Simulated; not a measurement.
# Si4Sr4Sn4, PBE: a self-consistent calculation at fixed positions

Program: an electronic-structure code (development build), plane waves with its own PAW datasets. The cell is a known structure type with other elements put in, then strained and with its atoms displaced. It was generated, and needn't be a real material.

## Input

Lengths are in Å, energies in eV and positions fractional. Keys for the starting density, mixing and convergence are left out.

```yaml
crystal:
  lattice:
    - [4.345534, -0.013675, -0.028897]
    - [-2.18461, 3.858401, 0.057834]
    - [-0.118481, 0.205406, 18.125605]
  atoms:
    - { symbol: Si, position: [0.325132, 0.64816, 0.150224] }
    - { symbol: Si, position: [0.662655, 0.356043, 0.661475] }
    - { symbol: Si, position: [0.361973, 0.68422, 0.34137] }
    - { symbol: Si, position: [0.64121, 0.298905, 0.841914] }
    - { symbol: Sr, position: [0.001585, 0.034358, 0.010151] }
    - { symbol: Sr, position: [0.017489, 0.002591, 0.508668] }
    - { symbol: Sn, position: [0.355966, 0.673065, 0.608958] }
    - { symbol: Sn, position: [0.63639, 0.347923, 0.106623] }
    - { symbol: Sn, position: [0.352282, 0.683859, 0.867454] }
    - { symbol: Sn, position: [0.676053, 0.362852, 0.394949] }
    - { symbol: Sr, position: [0.028703, 0.046164, 0.25698] }
    - { symbol: Sr, position: [0.966119, 0.983148, 0.75481] }
kpoints:
  mp_grid: { grid: [5, 5, 1], shift: [0.5, 0.5, 0.0] }
magnetization:
  spin_polarized: false
scf:
  occupations: { method: fermi_dirac }
  lower_state_search: "off"
hamiltonian:
  pseudopotentials: { kind: paw }
  xc: pbe
basis:
  ecutwfc: 420
```

## Result

- Free energy: -40818.3120 eV per cell, -3401.5260 eV per atom (its zero depends on the PAW datasets)
- Energy extrapolated to zero smearing: -40818.2097 eV per cell
- Valence electrons: 112
- k-points at the start of the run: 13
- Spin: not polarised

Electrons near each atom are the smooth valence density's integral over a sphere (radii in Å: Si 1.40, Sr 1.40, Sn 1.40). The spheres may overlap, only waves up to 11 Å⁻¹ are summed, and the values aren't ionic charges.

| Atom | Electrons |
|---|---|
| Si 1 | 3.30 |
| Si 2 | 3.26 |
| Si 3 | 3.27 |
| Si 4 | 3.41 |
| Sr 5 | 8.10 |
| Sr 6 | 8.13 |
| Sn 7 | 12.42 |
| Sn 8 | 12.48 |
| Sn 9 | 12.49 |
| Sn 10 | 12.38 |
| Sr 11 | 8.16 |
| Sr 12 | 8.24 |

Long-wave Fourier components of the smooth valence density, as its integral over the cell times exp(-iG·r), in electrons:

| h k l | d, Å | Re | Im |
|---|---|---|---|
| 0 0 1 | 18.121 | -1.38 | 1.96 |
| 0 0 2 | 9.060 | 2.00 | -0.71 |
| 0 0 3 | 6.040 | -3.98 | -4.89 |
| 0 0 4 | 4.530 | -19.1 | -11.3 |
| 0 1 0 | 3.851 | -0.92 | -0.26 |
| 1 -1 0 | 3.794 | 5.00 | 0.94 |
| 0 1 1 | 3.784 | -17.3 | -0.52 |
| 1 0 0 | 3.775 | -3.63 | 0.03 |
| 0 1 -1 | 3.749 | 19.8 | -4.27 |
| 1 -1 -1 | 3.731 | 18.1 | 2.77 |
| 1 -1 1 | 3.697 | -16.9 | -1.96 |
| 1 0 -1 | 3.696 | -13.9 | 1.63 |
| 1 0 1 | 3.695 | 12.2 | -1.67 |
| 0 0 5 | 3.624 | 3.11 | -7.29 |

This state isn't known to be the ground state.
